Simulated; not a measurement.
# N8, r2SCAN: a self-consistent calculation at fixed positions

Program: an electronic-structure code (development build), plane waves with its own PAW datasets. The cell is strained, with displaced atoms. It was generated, and needn't be a real material.

## Input

Lengths are in Å, energies in eV and positions fractional. Keys for the starting density, mixing and convergence are left out.

```yaml
crystal:
  lattice:
    - [5.61488668, 0.10378694, -0.05629577]
    - [0.10378694, 5.72298337, 0.0128631]
    - [-0.05629577, 0.0128631, 5.46244959]
  atoms:
    - { symbol: "N", position: [0.05272603, 0.05073592, 0.05104924] }
    - { symbol: "N", position: [0.44739028, 0.9393423, 0.55090125] }
    - { symbol: "N", position: [0.55168087, 0.44268365, 0.95184195] }
    - { symbol: "N", position: [0.9450397, 0.55888282, 0.4490249] }
    - { symbol: "N", position: [0.95162871, 0.94945567, 0.93917674] }
    - { symbol: "N", position: [0.55214483, 0.05401851, 0.43385736] }
    - { symbol: "N", position: [0.43688553, 0.55528703, 0.05587981] }
    - { symbol: "N", position: [0.05337293, 0.45027221, 0.54965517] }
kpoints:
  mp_grid: { grid: [3, 3, 4], shift: [0.0, 0.5, 0.0] }
magnetization:
  spin_polarized: false
scf:
  occupations: { method: cold, width: 0.0941 }
  lower_state_search: "off"
hamiltonian:
  pseudopotentials: { kind: paw }
  xc: r2scan
basis:
  ecutwfc: 500
```

## Result

- Free energy: -3077.4243 eV per cell, -384.6780 eV per atom (its zero depends on the PAW datasets)
- Energy extrapolated to zero smearing: -3077.4243 eV per cell
- Valence electrons: 40
- k-points at the start of the run: 19
- Spin: not polarised

Electrons near each atom are the smooth valence density's integral over a sphere (radii in Å: N 1.02). The spheres may overlap, only waves up to 11 Å⁻¹ are summed, and the values aren't ionic charges.

| Atom | Electrons |
|---|---|
| N 1 | 5.84 |
| N 2 | 5.50 |
| N 3 | 5.65 |
| N 4 | 5.91 |
| N 5 | 5.85 |
| N 6 | 5.50 |
| N 7 | 5.66 |
| N 8 | 5.91 |

Long-wave Fourier components of the smooth valence density, as its integral over the cell times exp(-iG·r), in electrons:

| h k l | d, Å | Re | Im |
|---|---|---|---|
| 0 1 0 | 5.720 | 0.05 | 0.35 |
| 1 0 0 | 5.611 | 0.13 | -0.38 |
| 0 0 1 | 5.462 | 0.03 | -0.37 |
| 1 1 0 | 4.081 | 0.24 | 0.30 |
| 0 1 1 | 3.960 | 0.12 | -0.44 |
| 1 0 -1 | 3.954 | -0.06 | -0.97 |
| 0 1 -1 | 3.940 | 0.40 | -0.53 |
| 1 -1 0 | 3.934 | -0.12 | 0.02 |
| 1 0 1 | 3.874 | -0.10 | 0.33 |
| 1 1 -1 | 3.287 | 23.2 | -0.13 |
| 1 1 1 | 3.252 | 23.3 | 0.51 |
| 1 -1 -1 | 3.220 | 22.6 | -0.35 |
| 1 -1 1 | 3.165 | 22.3 | 0.46 |
| 0 2 0 | 2.860 | 19.0 | -0.03 |

This state isn't known to be the ground state.
